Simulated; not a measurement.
# AuZn, r2SCAN: a self-consistent calculation at fixed positions

Program: an electronic-structure code (development build), plane waves with its own PAW datasets. The cell is a known structure type with other elements put in, at an estimated volume. It was generated, and needn't be a real material.

## Input

Lengths are in Å, energies in eV and positions fractional. Keys for the starting density, mixing and convergence are left out.

```yaml
crystal:
  lattice:
    - [3.20604, 0.0, 0.0]
    - [0.0, 3.20604, 0.0]
    - [0.0, 0.0, 3.20604]
  atoms:
    - { symbol: Au, position: [0.0, 0.0, 0.0] }
    - { symbol: Zn, position: [0.5, 0.5, 0.5] }
kpoints:
  mp_grid: { grid: [6, 6, 6], shift: [0.5, 0.5, 0.5] }
magnetization:
  spin_polarized: false
scf:
  occupations: { method: fermi_dirac, width: 0.0129 }
  lower_state_search: "off"
hamiltonian:
  pseudopotentials: { kind: paw }
  xc: r2scan
basis:
  ecutwfc: 500
```

## Result

- Free energy: -16489.6267 eV per cell, -8244.8134 eV per atom (its zero depends on the PAW datasets)
- Energy extrapolated to zero smearing: -16489.6261 eV per cell
- Valence electrons: 31
- k-points at the start of the run: 10
- Spin: not polarised

Electrons near each atom are the smooth valence density's integral over a sphere (radii in Å: Au 1.40, Zn 1.40). The spheres may overlap, only waves up to 11 Å⁻¹ are summed, and the values aren't ionic charges.

| Atom | Electrons |
|---|---|
| Au 1 | 17.87 |
| Zn 2 | 11.21 |

Long-wave Fourier components of the smooth valence density, as its integral over the cell times exp(-iG·r), in electrons:

| h k l | d, Å | Re | Im |
|---|---|---|---|
| 0 0 1 | 3.206 | 3.68 | 0.00 |
| 0 1 0 | 3.206 | 3.68 | 0.00 |
| 1 0 0 | 3.206 | 3.68 | 0.00 |
| 0 1 1 | 2.267 | 15.6 | 0.00 |
| 0 1 -1 | 2.267 | 15.6 | 0.00 |
| 1 0 1 | 2.267 | 15.6 | 0.00 |
| 1 0 -1 | 2.267 | 15.6 | 0.00 |
| 1 1 0 | 2.267 | 15.6 | 0.00 |
| 1 -1 0 | 2.267 | 15.6 | 0.00 |
| 1 1 1 | 1.851 | 0.13 | 0.00 |
| 1 1 -1 | 1.851 | 0.13 | 0.00 |
| 1 -1 1 | 1.851 | 0.13 | 0.00 |
| 1 -1 -1 | 1.851 | 0.13 | 0.00 |
| 0 0 2 | 1.603 | 9.76 | 0.00 |

This state isn't known to be the ground state.
